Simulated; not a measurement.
# B2H2Sm2, r2SCAN0: a self-consistent calculation at fixed positions

Program: an electronic-structure code (development build), plane waves with its own PAW datasets. The cell is a known structure type with other elements put in, at an estimated volume. It was generated, and needn't be a real material.

## Input

Lengths are in Å, energies in eV and positions fractional. Keys for the starting density, mixing and convergence are left out.

```yaml
crystal:
  lattice:
    - [3.708184, 0.0, 0.0]
    - [0.0, 3.708184, 0.0]
    - [0.0, 0.0, 5.927066]
  atoms:
    - { symbol: B, position: [0.25, 0.25, 0.175] }
    - { symbol: B, position: [0.75, 0.75, 0.825] }
    - { symbol: H, position: [0.75, 0.25, 0.0] }
    - { symbol: H, position: [0.25, 0.75, 0.0] }
    - { symbol: Sm, position: [0.25, 0.25, 0.679] }
    - { symbol: Sm, position: [0.75, 0.75, 0.321] }
kpoints:
  mp_grid: { grid: [3, 3, 2], shift: [0, 0, 0] }
magnetization:
  spin_polarized: false
scf:
  occupations: { method: fermi_dirac, width: 0.02 }
hamiltonian:
  pseudopotentials: { kind: paw }
  xc: r2scan0
basis:
  ecutwfc: 500
```

## Result

The hybrid ran on the mesh above. Its free energy and density were then corrected to a 5×5×3 mesh, by adding the change that an r2SCAN run showed between the two meshes.

- Free energy: -16839.7018 eV per cell, -2806.6170 eV per atom (its zero depends on the PAW datasets)
- Valence electrons: 40
- Spin: not polarised

Electrons near each atom are the smooth valence density's integral over a sphere (radii in Å: B 1.15, H 0.66, Sm 1.40). The spheres may overlap, only waves up to 11 Å⁻¹ are summed, and the values aren't ionic charges.

| Atom | Electrons |
|---|---|
| B 1 | 2.37 |
| B 2 | 2.37 |
| H 3 | 0.51 |
| H 4 | 0.51 |
| Sm 5 | 13.88 |
| Sm 6 | 13.88 |

Long-wave Fourier components of the smooth valence density, as its integral over the cell times exp(-iG·r), in electrons:

| h k l | d, Å | Re | Im |
|---|---|---|---|
| 0 0 1 | 5.927 | -7.42 | 0.00 |
| 0 1 1 | 3.144 | 13.8 | 0.00 |
| 0 1 -1 | 3.144 | -13.8 | 0.00 |
| 1 0 1 | 3.144 | 13.9 | 0.00 |
| 1 0 -1 | 3.144 | -13.9 | 0.00 |
| 0 0 2 | 2.963 | -11.4 | 0.00 |
| 1 1 0 | 2.622 | -16.1 | 0.00 |
| 1 -1 0 | 2.622 | 16.1 | 0.00 |
| 1 1 1 | 2.398 | 6.27 | 0.00 |
| 1 1 -1 | 2.398 | 6.34 | 0.00 |
| 1 -1 1 | 2.398 | -6.27 | 0.00 |
| 1 -1 -1 | 2.398 | -6.29 | 0.00 |
| 0 1 2 | 2.315 | -11.1 | 0.00 |
| 0 1 -2 | 2.315 | 11.1 | 0.00 |

This state isn't known to be the ground state.
